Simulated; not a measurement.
# I3Cs, a composed functional: a self-consistent calculation at fixed positions

Program: an electronic-structure code (development build), plane waves with its own PAW datasets. The cell is a crystal's, with a point defect. It was generated, and needn't be a real material.

## Input

Lengths are in Å, energies in eV and positions fractional. Keys for the starting density, mixing and convergence are left out.

```yaml
crystal:
  lattice:
    - [4.114099, 2.248045, 3.350727]
    - [-4.167256, 2.310286, 3.371078]
    - [0.027324, -4.595648, 3.386355]
  atoms:
    - { symbol: I, position: [0.520288, 0.081935, 0.474777] }
    - { symbol: I, position: [0.480949, 0.529394, 0.972597] }
    - { symbol: I, position: [0.978861, 0.534932, 0.477257] }
    - { symbol: Cs, position: [0.973854, 0.997425, 0.054849] }
kpoints:
  mp_grid: { grid: [3, 3, 3], shift: [0.0, 0.0, 0.0] }
magnetization:
  spin_polarized: false
scf:
  occupations: { method: fermi_dirac }
  lower_state_search: "off"
hamiltonian:
  pseudopotentials: { kind: paw }
  xc: { exchange: { b88: 0.16, rpbe: 0.84 }, correlation: lyp }
basis:
  ecutwfc: 420
```

## Result

- Free energy: -28239.9912 eV per cell, -7059.9978 eV per atom (its zero depends on the PAW datasets)
- Energy extrapolated to zero smearing: -28239.8755 eV per cell
- Valence electrons: 60
- k-points at the start of the run: 14
- Spin: not polarised

Electrons near each atom are the smooth valence density's integral over a sphere (radii in Å: I 1.40, Cs 1.40). The spheres may overlap, only waves up to 11 Å⁻¹ are summed, and the values aren't ionic charges.

| Atom | Electrons |
|---|---|
| I 1 | 15.00 |
| I 2 | 14.98 |
| I 3 | 14.99 |
| Cs 4 | 6.69 |

Long-wave Fourier components of the smooth valence density, as its integral over the cell times exp(-iG·r), in electrons:

| h k l | d, Å | Re | Im |
|---|---|---|---|
| 0 1 0 | 5.834 | -9.43 | -1.20 |
| 1 0 0 | 5.758 | -8.14 | 3.07 |
| 0 0 1 | 5.704 | -8.40 | -4.02 |
| 1 -1 0 | 4.140 | -6.74 | -4.61 |
| 1 0 1 | 4.125 | -6.86 | -7.54 |
| 0 1 1 | 4.123 | -7.31 | 2.03 |
| 1 1 0 | 4.058 | -5.42 | 8.63 |
| 0 1 -1 | 4.036 | -5.42 | 9.39 |
| 1 0 -1 | 3.984 | -8.87 | -0.45 |
| 1 1 1 | 3.369 | 35.5 | -3.96 |
| 1 -1 1 | 3.366 | 32.6 | 15.3 |
| 1 -1 -1 | 3.335 | 35.5 | 7.92 |
| 1 1 -1 | 3.247 | 31.5 | -11.0 |
| 0 2 0 | 2.917 | 25.9 | -16.1 |

This state isn't known to be the ground state.
